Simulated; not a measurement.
# Pb3InPd2, r2SCAN: a self-consistent calculation at fixed positions

Program: an electronic-structure code (development build), plane waves with its own PAW datasets. The cell is a crystal's, with a point defect. It was generated, and needn't be a real material.

## Input

Lengths are in Å, energies in eV and positions fractional. Keys for the starting density, mixing and convergence are left out.

```yaml
crystal:
  lattice:
    - [-0.008061, -0.029371, 5.352235]
    - [3.560836, -3.597758, 2.689918]
    - [3.630311, 3.659171, -2.700357]
  atoms:
    - { symbol: Pb, position: [0.717162, 0.51957, 0.83654] }
    - { symbol: In, position: [0.183295, 0.214197, 0.508793] }
    - { symbol: Pb, position: [0.347752, 0.448845, 0.176411] }
    - { symbol: Pb, position: [0.872534, 0.74632, 0.533769] }
    - { symbol: Pd, position: [0.25745, 0.011261, 0.983492] }
    - { symbol: Pd, position: [0.69109, 0.969752, 0.988297] }
kpoints:
  mp_grid: { grid: [4, 4, 4], shift: [0.0, 0.5, 0.0] }
magnetization:
  spin_polarized: false
scf:
  occupations: { method: fermi_dirac }
  lower_state_search: "off"
hamiltonian:
  pseudopotentials: { kind: paw }
  xc: r2scan
basis:
  ecutwfc: 500
```

## Result

- Free energy: -55344.2529 eV per cell, -9224.0422 eV per atom (its zero depends on the PAW datasets)
- Energy extrapolated to zero smearing: -55344.2171 eV per cell
- Valence electrons: 91
- k-points at the start of the run: 32
- Spin: not polarised

Electrons near each atom are the smooth valence density's integral over a sphere (radii in Å: Pb 1.40, In 1.40, Pd 1.40). The spheres may overlap, only waves up to 11 Å⁻¹ are summed, and the values aren't ionic charges.

| Atom | Electrons |
|---|---|
| Pb 1 | 12.19 |
| In 2 | 11.44 |
| Pb 3 | 12.11 |
| Pb 4 | 12.08 |
| Pd 5 | 17.56 |
| Pd 6 | 17.66 |

Long-wave Fourier components of the smooth valence density, as its integral over the cell times exp(-iG·r), in electrons:

| h k l | d, Å | Re | Im |
|---|---|---|---|
| 0 0 1 | 5.141 | 20.1 | 5.19 |
| 0 1 0 | 5.054 | 11.3 | 0.44 |
| 1 1 -1 | 4.323 | -9.35 | 0.77 |
| 1 0 -1 | 4.299 | -4.03 | -2.34 |
| 1 1 0 | 4.287 | -20.7 | -1.52 |
| 1 0 0 | 4.279 | -2.82 | -1.00 |
| 0 1 -1 | 3.613 | 21.0 | -1.73 |
| 0 1 1 | 3.595 | 11.3 | 3.10 |
| 1 1 -2 | 2.792 | -32.6 | -2.65 |
| 1 0 -2 | 2.781 | 14.2 | -1.15 |
| 1 0 1 | 2.765 | -25.5 | 4.97 |
| 1 1 1 | 2.763 | 15.9 | -5.75 |
| 1 2 -1 | 2.761 | 11.0 | 0.18 |
| 1 2 0 | 2.747 | -18.9 | -3.32 |

This state isn't known to be the ground state.
